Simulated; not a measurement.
# Y2O2Ca2, PBEsol: a self-consistent calculation at fixed positions

Program: an electronic-structure code (development build), plane waves with its own PAW datasets. The cell is a known structure type with other elements put in, at an estimated volume, with no exact symmetry. It was generated, and needn't be a real material.

## Input

Lengths are in Å, energies in eV and positions fractional. Keys for the starting density, mixing and convergence are left out.

```yaml
crystal:
  lattice:
    - [3.92630367, 0.03962831, -0.01538634]
    - [0.03962831, 4.00491789, 0.10582451]
    - [-0.0289643, 0.1992028, 7.47392174]
  atoms:
    - { symbol: "Y", position: [0.000328, 0.485559, 0.168969] }
    - { symbol: "Y", position: [0.499443, 0.012778, 0.837627] }
    - { symbol: O, position: [0.008167, 0.999815, 0.993035] }
    - { symbol: O, position: [0.465752, 0.509761, 0.001741] }
    - { symbol: Ca, position: [0.97044, 0.496305, 0.599324] }
    - { symbol: Ca, position: [0.524808, 0.000553, 0.35166] }
kpoints:
  mp_grid: { grid: [5, 5, 3], shift: [0.5, 0.5, 0.0] }
magnetization:
  spin_polarized: false
scf:
  occupations: { method: fermi_dirac, width: 0.0713 }
  lower_state_search: "off"
hamiltonian:
  pseudopotentials: { kind: paw }
  xc: pbesol
basis:
  ecutwfc: 420
```

## Result

- Free energy: -12302.5455 eV per cell, -2050.4242 eV per atom (its zero depends on the PAW datasets)
- Energy extrapolated to zero smearing: -12302.5057 eV per cell
- Valence electrons: 54
- k-points at the start of the run: 38
- Spin: not polarised

Electrons near each atom are the smooth valence density's integral over a sphere (radii in Å: Y 1.40, O 0.95, Ca 1.40). The spheres may overlap, only waves up to 11 Å⁻¹ are summed, and the values aren't ionic charges.

| Atom | Electrons |
|---|---|
| Y 1 | 9.04 |
| Y 2 | 8.99 |
| O 3 | 5.64 |
| O 4 | 5.64 |
| Ca 5 | 8.60 |
| Ca 6 | 8.66 |

Long-wave Fourier components of the smooth valence density, as its integral over the cell times exp(-iG·r), in electrons:

| h k l | d, Å | Re | Im |
|---|---|---|---|
| 0 0 1 | 7.466 | 8.49 | -1.97 |
| 0 1 0 | 4.000 | 0.03 | -0.99 |
| 1 0 0 | 3.926 | 0.06 | 0.88 |
| 0 0 2 | 3.733 | 4.12 | 0.73 |
| 0 1 1 | 3.607 | 1.57 | 2.24 |
| 1 0 -1 | 3.487 | -1.48 | -1.00 |
| 1 0 1 | 3.462 | -1.28 | -4.64 |
| 0 1 -1 | 3.450 | 1.53 | -2.27 |
| 1 1 0 | 2.831 | -11.4 | 0.14 |
| 0 1 2 | 2.804 | -2.98 | 19.6 |
| 1 -1 0 | 2.774 | -11.3 | 0.93 |
| 1 0 -2 | 2.717 | 2.66 | 16.3 |
| 1 0 2 | 2.694 | 2.94 | -18.2 |
| 1 1 1 | 2.675 | 11.1 | 2.07 |

This state isn't known to be the ground state.
